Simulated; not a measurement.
# NiBaTe2O5, PBEsol: a self-consistent calculation at fixed positions

Program: an electronic-structure code (development build), plane waves with its own PAW datasets. The cell is a known structure type with other elements put in, then strained and with its atoms displaced. It was generated, and needn't be a real material.

## Input

Lengths are in Å, energies in eV and positions fractional. Keys for the starting density, mixing and convergence are left out.

```yaml
crystal:
  lattice:
    - [-0.001889, 6.052383, -0.036175]
    - [3.849532, -0.001232, 0.021931]
    - [1.890757, 3.061149, -5.849722]
  atoms:
    - { symbol: Ni, position: [0.489437, 0.488686, 0.001811], spin: 2.0 }
    - { symbol: Ba, position: [0.995719, 0.007849, 0.996751], spin: 0.0 }
    - { symbol: Te, position: [0.72124, 0.20894, 0.595487], spin: 0.0 }
    - { symbol: Te, position: [0.294595, 0.790441, 0.399264], spin: 0.0 }
    - { symbol: O, position: [0.088531, 0.324762, 0.342946], spin: 0.0 }
    - { symbol: O, position: [0.560704, 0.306878, 0.330015], spin: 0.0 }
    - { symbol: O, position: [0.898377, 0.659394, 0.668715], spin: 0.0 }
    - { symbol: O, position: [0.430454, 0.673667, 0.641529], spin: 0.0 }
    - { symbol: O, position: [0.501463, 0.018092, 0.995955], spin: 0.0 }
kpoints:
  mp_grid: { grid: [4, 5, 3], shift: [0.5, 0.0, 0.5] }
magnetization:
  spin_polarized: true
scf:
  occupations: { method: fermi_dirac, width: 0.0851 }
hamiltonian:
  pseudopotentials: { kind: paw }
  xc: pbesol
total_charge: 1
basis:
  ecutwfc: 420
```

## Result

- Free energy: -28281.5451 eV per cell, -3142.3939 eV per atom (its zero depends on the PAW datasets)
- Energy extrapolated to zero smearing: -28281.4939 eV per cell
- Valence electrons: 89
- k-points at the start of the run: 30
- Spin: collinear
- Total spin moment of the cell: about 1.0 μB

Electrons near each atom are the smooth valence density's integral over a sphere (radii in Å: Ni 1.38, Ba 1.40, Te 1.40, O 0.95). The spheres may overlap, only waves up to 11 Å⁻¹ are summed, and the values aren't ionic charges. The spin moments are the program's own, from other spheres that don't overlap.

| Atom | Electrons | Spin moment, μB |
|---|---|---|
| Ni 1 | 17.67 | 0.89 |
| Ba 2 | 7.25 | -0.01 |
| Te 3 | 13.80 | -0.01 |
| Te 4 | 13.80 | -0.01 |
| O 5 | 5.57 | 0.02 |
| O 6 | 5.47 | 0.04 |
| O 7 | 5.53 | 0.02 |
| O 8 | 5.51 | 0.02 |
| O 9 | 5.63 | 0.07 |

Long-wave Fourier components of the smooth valence density, as its integral over the cell times exp(-iG·r), in electrons:

| h k l | d, Å | Re | Im |
|---|---|---|---|
| 0 0 1 | 5.842 | -4.59 | -0.60 |
| 1 0 1 | 5.401 | -25.6 | 0.70 |
| 1 0 0 | 5.348 | -22.0 | -0.46 |
| 0 1 0 | 3.668 | -8.64 | -2.33 |
| 0 1 1 | 3.644 | -7.61 | -2.16 |
| 1 0 2 | 3.293 | 2.86 | -0.83 |
| 1 0 -1 | 3.257 | 2.15 | -1.91 |
| 1 -1 0 | 3.249 | -5.56 | 0.74 |
| 1 1 1 | 3.247 | -4.08 | 3.06 |
| 2 0 1 | 3.026 | 21.9 | -1.23 |
| 0 0 2 | 2.921 | 19.6 | -0.04 |
| 1 -1 1 | 2.859 | 26.0 | -1.68 |
| 1 1 0 | 2.842 | 26.1 | 1.42 |
| 1 1 2 | 2.834 | 24.2 | -0.21 |

This state isn't known to be the ground state.
